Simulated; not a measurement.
# Ag4Cd8Ga4S16, PBE: a self-consistent calculation at fixed positions

Program: an electronic-structure code (development build), plane waves with its own PAW datasets. The cell is strained, with displaced atoms. It was generated, and needn't be a real material.

## Input

Lengths are in Å, energies in eV and positions fractional. Keys for the starting density, mixing and convergence are left out.

```yaml
crystal:
  lattice:
    - [8.328664, 0.242053, -0.179897]
    - [0.206364, 7.186372, -0.065795]
    - [-0.291804, -0.125181, 13.498645]
  atoms:
    - { symbol: Ag, position: [0.994037, 0.361425, 0.253822] }
    - { symbol: Ag, position: [0.991742, 0.359558, 0.749465] }
    - { symbol: Ag, position: [0.5025, 0.670599, 0.002475] }
    - { symbol: Ag, position: [0.503341, 0.639228, 0.501323] }
    - { symbol: Cd, position: [0.273752, 0.821681, 0.248483] }
    - { symbol: Cd, position: [0.252687, 0.832167, 0.755073] }
    - { symbol: Cd, position: [0.250872, 0.182288, 0.007381] }
    - { symbol: Cd, position: [0.245853, 0.184766, 0.509318] }
    - { symbol: Cd, position: [0.745779, 0.826872, 0.261438] }
    - { symbol: Cd, position: [0.746915, 0.805852, 0.764331] }
    - { symbol: Cd, position: [0.76261, 0.166729, 0.011966] }
    - { symbol: Cd, position: [0.750513, 0.158985, 0.500606] }
    - { symbol: Ga, position: [0.477715, 0.311927, 0.249323] }
    - { symbol: Ga, position: [0.495012, 0.321147, 0.764502] }
    - { symbol: Ga, position: [0.013103, 0.666352, 0.011399] }
    - { symbol: Ga, position: [0.001029, 0.669094, 0.503797] }
    - { symbol: S, position: [0.255926, 0.16303, 0.215021] }
    - { symbol: S, position: [0.26759, 0.140239, 0.690344] }
    - { symbol: S, position: [0.24383, 0.821918, 0.439273] }
    - { symbol: S, position: [0.230662, 0.821588, 0.94221] }
    - { symbol: S, position: [0.731814, 0.179924, 0.191206] }
    - { symbol: S, position: [0.725304, 0.168411, 0.690169] }
    - { symbol: S, position: [0.760999, 0.817728, 0.438803] }
    - { symbol: S, position: [0.771299, 0.844909, 0.947745] }
    - { symbol: S, position: [0.003119, 0.684736, 0.172749] }
    - { symbol: S, position: [0.977105, 0.679662, 0.690381] }
    - { symbol: S, position: [0.509334, 0.342812, 0.430358] }
    - { symbol: S, position: [0.491811, 0.298022, 0.934847] }
    - { symbol: S, position: [0.510841, 0.636255, 0.200639] }
    - { symbol: S, position: [0.508499, 0.614029, 0.703481] }
    - { symbol: S, position: [0.988635, 0.341038, 0.442245] }
    - { symbol: S, position: [0.010461, 0.357802, 0.958663] }
kpoints:
  mp_grid: { grid: [2, 3, 2], shift: [0.5, 0.0, 0.5] }
magnetization:
  spin_polarized: false
scf:
  occupations: { method: fermi_dirac }
  lower_state_search: "off"
hamiltonian:
  pseudopotentials: { kind: paw }
  xc: pbe
basis:
  ecutwfc: 420
```

## Result

- Free energy: -125978.6795 eV per cell, -3936.8337 eV per atom (its zero depends on the PAW datasets)
- Energy extrapolated to zero smearing: -125978.6790 eV per cell
- Valence electrons: 384
- k-points at the start of the run: 6
- Spin: not polarised

Electrons near each atom are the smooth valence density's integral over a sphere (radii in Å: Ag 1.40, Cd 1.40, Ga 1.40, S 1.32). The spheres may overlap, only waves up to 11 Å⁻¹ are summed, and the values aren't ionic charges.

| Atom | Electrons |
|---|---|
| Ag 1 | 17.98 |
| Ag 2 | 17.93 |
| Ag 3 | 17.92 |
| Ag 4 | 18.07 |
| Cd 5 | 18.75 |
| Cd 6 | 18.72 |
| Cd 7 | 18.74 |
| Cd 8 | 18.67 |
| Cd 9 | 18.72 |
| Cd 10 | 18.79 |
| Cd 11 | 18.77 |
| Cd 12 | 18.72 |
| Ga 13 | 12.04 |
| Ga 14 | 12.05 |
| Ga 15 | 12.17 |
| Ga 16 | 11.81 |
| S 17 | 5.37 |
| S 18 | 5.35 |
| S 19 | 5.24 |
| S 20 | 5.30 |
| S 21 | 5.31 |
| S 22 | 5.26 |
| S 23 | 5.37 |
| S 24 | 5.35 |
| S 25 | 5.39 |
| S 26 | 5.39 |
| S 27 | 5.39 |
| S 28 | 5.36 |
| S 29 | 5.35 |
| S 30 | 5.32 |
| S 31 | 5.31 |
| S 32 | 5.37 |

Long-wave Fourier components of the smooth valence density, as the integral over the cell of the density times exp(-iG·r), in electrons:

| h k l | d, Å | Re | Im |
|---|---|---|---|
| 0 0 1 | 13.488 | 1.96 | -3.03 |
| 1 0 0 | 8.313 | -2.35 | 0.61 |
| 1 0 -1 | 7.215 | 0.87 | -3.73 |
| 0 1 0 | 7.177 | 0.66 | 1.72 |
| 1 0 1 | 6.946 | 0.49 | -0.82 |
| 0 0 2 | 6.744 | -0.49 | 0.81 |
| 0 1 -1 | 6.380 | 4.05 | 3.32 |
| 0 1 1 | 6.293 | 1.67 | 1.45 |
| 1 1 0 | 5.593 | -7.70 | -11.3 |
| 1 0 -2 | 5.349 | -6.71 | 4.12 |
| 1 -1 0 | 5.285 | -0.93 | 12.2 |
| 1 1 -1 | 5.244 | -2.67 | 0.83 |
| 1 0 2 | 5.132 | -14.0 | -3.52 |
| 1 1 1 | 5.092 | -0.04 | 1.11 |

This state isn't known to be the ground state.
